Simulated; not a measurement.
# F6FeNb, r2SCAN +U: a self-consistent calculation at fixed positions

Program: an electronic-structure code (development build), plane waves with its own PAW datasets. The cell matches entry 1000244 of the Crystallography Open Database, at 1.046 times its volume per atom.

## Input

Lengths are in Å, energies in eV and positions fractional. Keys for the starting density, mixing and convergence are left out.

```yaml
crystal:
  lattice:
    - [2.73759328, 1.58054878, 4.78602275]
    - [-2.73759328, 1.58054878, 4.78602275]
    - [0.0, -3.16109757, 4.78602275]
  atoms:
    - { symbol: F, position: [0.3557, 0.1713, 0.7379] }
    - { symbol: F, position: [0.7379, 0.3557, 0.1713] }
    - { symbol: F, position: [0.1713, 0.7379, 0.3557] }
    - { symbol: F, position: [0.6443, 0.8287, 0.2621] }
    - { symbol: F, position: [0.2621, 0.6443, 0.8287] }
    - { symbol: F, position: [0.8287, 0.2621, 0.6443] }
    - { symbol: Fe, position: [0.0, 0.0, 0.0] }
    - { symbol: Nb, position: [0.5, 0.5, 0.5] }
kpoints:
  mp_grid: { grid: [4, 4, 4], shift: [0.5, 0.5, 0.5] }
magnetization:
  spin_polarized: true
scf:
  occupations: { method: cold, width: 0.2519 }
hamiltonian:
  pseudopotentials: { kind: paw }
  xc: r2scan
  hubbard:
    projectors: all-electron-ortho-atomic
    sites:
      - { species: Fe, l: d, u_eff: 3.93 }
      - { species: Nb, l: d, u_eff: 2.2 }
basis:
  ecutwfc: 500
```

## Result

- Free energy: -13911.5017 eV per cell, -1738.9377 eV per atom (its zero depends on the PAW datasets)
- Energy extrapolated to zero smearing: -13911.5017 eV per cell
- Valence electrons: 71
- k-points at the start of the run: 32 (the crystal's symmetry wasn't imposed)
- Spin: collinear
- Total spin moment of the cell: about 3.0 μB

Electrons near each atom are the smooth valence density's integral over a sphere (radii in Å: F 0.96, Fe 1.40, Nb 1.40). The spheres may overlap, only waves up to 11 Å⁻¹ are summed, and the values aren't ionic charges. The spin moments are the program's own, from other spheres that don't overlap.

| Atom | Electrons | Spin moment, μB |
|---|---|---|
| F 1 | 6.79 | 0.01 |
| F 2 | 6.79 | 0.01 |
| F 3 | 6.80 | -0.01 |
| F 4 | 6.79 | 0.01 |
| F 5 | 6.79 | 0.01 |
| F 6 | 6.80 | -0.01 |
| Fe 7 | 14.88 | 3.58 |
| Nb 8 | 12.04 | -0.47 |

Long-wave Fourier components of the smooth valence density, as its integral over the cell times exp(-iG·r), in electrons:

| h k l | d, Å | Re | Im |
|---|---|---|---|
| 1 1 1 | 4.786 | 0.44 | 0.00 |
| 0 1 0 | 4.503 | 1.33 | 0.00 |
| 1 0 0 | 4.503 | 1.41 | 0.00 |
| 0 0 1 | 4.503 | 1.39 | 0.00 |
| 0 1 1 | 3.957 | 29.4 | 0.00 |
| 1 0 1 | 3.957 | 29.4 | 0.00 |
| 1 1 0 | 3.957 | 29.3 | 0.00 |
| 1 2 1 | 2.862 | 10.4 | 0.00 |
| 2 1 1 | 2.862 | 10.3 | 0.00 |
| 1 1 2 | 2.862 | 10.3 | 0.00 |
| 1 -1 0 | 2.738 | 3.60 | 0.00 |
| 0 1 -1 | 2.738 | 3.57 | 0.00 |
| 1 0 -1 | 2.738 | 3.49 | 0.00 |
| 1 2 2 | 2.456 | 5.45 | 0.00 |

This state isn't known to be the ground state.
